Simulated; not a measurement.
# Sc6Cr6Ni4, BLYP: a self-consistent calculation at fixed positions

Program: an electronic-structure code (development build), plane waves with its own PAW datasets. The cell is a known structure type with other elements put in, at an estimated volume. It was generated, and needn't be a real material.

## Input

Lengths are in Å, energies in eV and positions fractional. Keys for the starting density, mixing and convergence are left out.

```yaml
crystal:
  lattice:
    - [3.866069, 0.0, 0.0]
    - [1.933035, -4.703919, 0.0]
    - [0.0, 0.0, -12.731849]
  atoms:
    - { symbol: Sc, position: [0.3625, 0.275, 0.75] }
    - { symbol: Sc, position: [0.6375, 0.725, 0.25] }
    - { symbol: Cr, position: [0.3845, 0.231, 0.9611] }
    - { symbol: Cr, position: [0.6155, 0.769, 0.4611] }
    - { symbol: Cr, position: [0.6155, 0.769, 0.0389] }
    - { symbol: Cr, position: [0.3845, 0.231, 0.5389] }
    - { symbol: Sc, position: [0.0834, 0.8332, 0.8883] }
    - { symbol: Sc, position: [0.9166, 0.1668, 0.3883] }
    - { symbol: Sc, position: [0.9166, 0.1668, 0.1117] }
    - { symbol: Sc, position: [0.0834, 0.8332, 0.6117] }
    - { symbol: Ni, position: [0.2077, 0.5846, 0.40417] }
    - { symbol: Ni, position: [0.7923, 0.4154, 0.90417] }
    - { symbol: Ni, position: [0.7923, 0.4154, 0.59583] }
    - { symbol: Ni, position: [0.2077, 0.5846, 0.09583] }
    - { symbol: Cr, position: [0.6598, 0.6804, 0.75] }
    - { symbol: Cr, position: [0.3402, 0.3196, 0.25] }
kpoints:
  mp_grid: { grid: [5, 4, 2], shift: [0.5, 0.5, 0.0] }
magnetization:
  spin_polarized: false
scf:
  occupations: { method: fermi_dirac }
  lower_state_search: "off"
hamiltonian:
  pseudopotentials: { kind: paw }
  xc: blyp
basis:
  ecutwfc: 420
```

## Result

- Free energy: -56549.7316 eV per cell, -3534.3582 eV per atom (its zero depends on the PAW datasets)
- Energy extrapolated to zero smearing: -56549.4080 eV per cell
- Valence electrons: 222
- k-points at the start of the run: 20
- Spin: not polarised

Electrons near each atom are the smooth valence density's integral over a sphere (radii in Å: Sc 1.40, Cr 1.40, Ni 1.38). The spheres may overlap, only waves up to 11 Å⁻¹ are summed, and the values aren't ionic charges.

| Atom | Electrons |
|---|---|
| Sc 1 | 9.79 |
| Sc 2 | 9.79 |
| Cr 3 | 13.86 |
| Cr 4 | 13.86 |
| Cr 5 | 13.86 |
| Cr 6 | 13.86 |
| Sc 7 | 9.85 |
| Sc 8 | 9.85 |
| Sc 9 | 9.85 |
| Sc 10 | 9.85 |
| Ni 11 | 18.23 |
| Ni 12 | 18.23 |
| Ni 13 | 18.23 |
| Ni 14 | 18.23 |
| Cr 15 | 13.66 |
| Cr 16 | 13.66 |

Long-wave Fourier components of the smooth valence density, as its integral over the cell times exp(-iG·r), in electrons:

| h k l | d, Å | Re | Im |
|---|---|---|---|
| 0 0 2 | 6.366 | 30.8 | 0.00 |
| 0 1 0 | 4.704 | -44.8 | 0.00 |
| 0 1 1 | 4.412 | 5.96 | 0.00 |
| 0 1 -1 | 4.412 | -5.96 | 0.00 |
| 0 1 2 | 3.783 | 0.25 | 0.00 |
| 0 1 -2 | 3.783 | 0.25 | 0.00 |
| 1 0 0 | 3.576 | -11.4 | 0.00 |
| 1 1 0 | 3.576 | -11.4 | 0.00 |
| 1 0 1 | 3.443 | -22.4 | 0.00 |
| 1 0 -1 | 3.443 | 22.4 | 0.00 |
| 1 1 1 | 3.443 | 22.4 | 0.00 |
| 1 1 -1 | 3.443 | -22.4 | 0.00 |
| 0 0 4 | 3.183 | -11.9 | 0.00 |
| 0 1 3 | 3.151 | 38.2 | 0.00 |

This state isn't known to be the ground state.
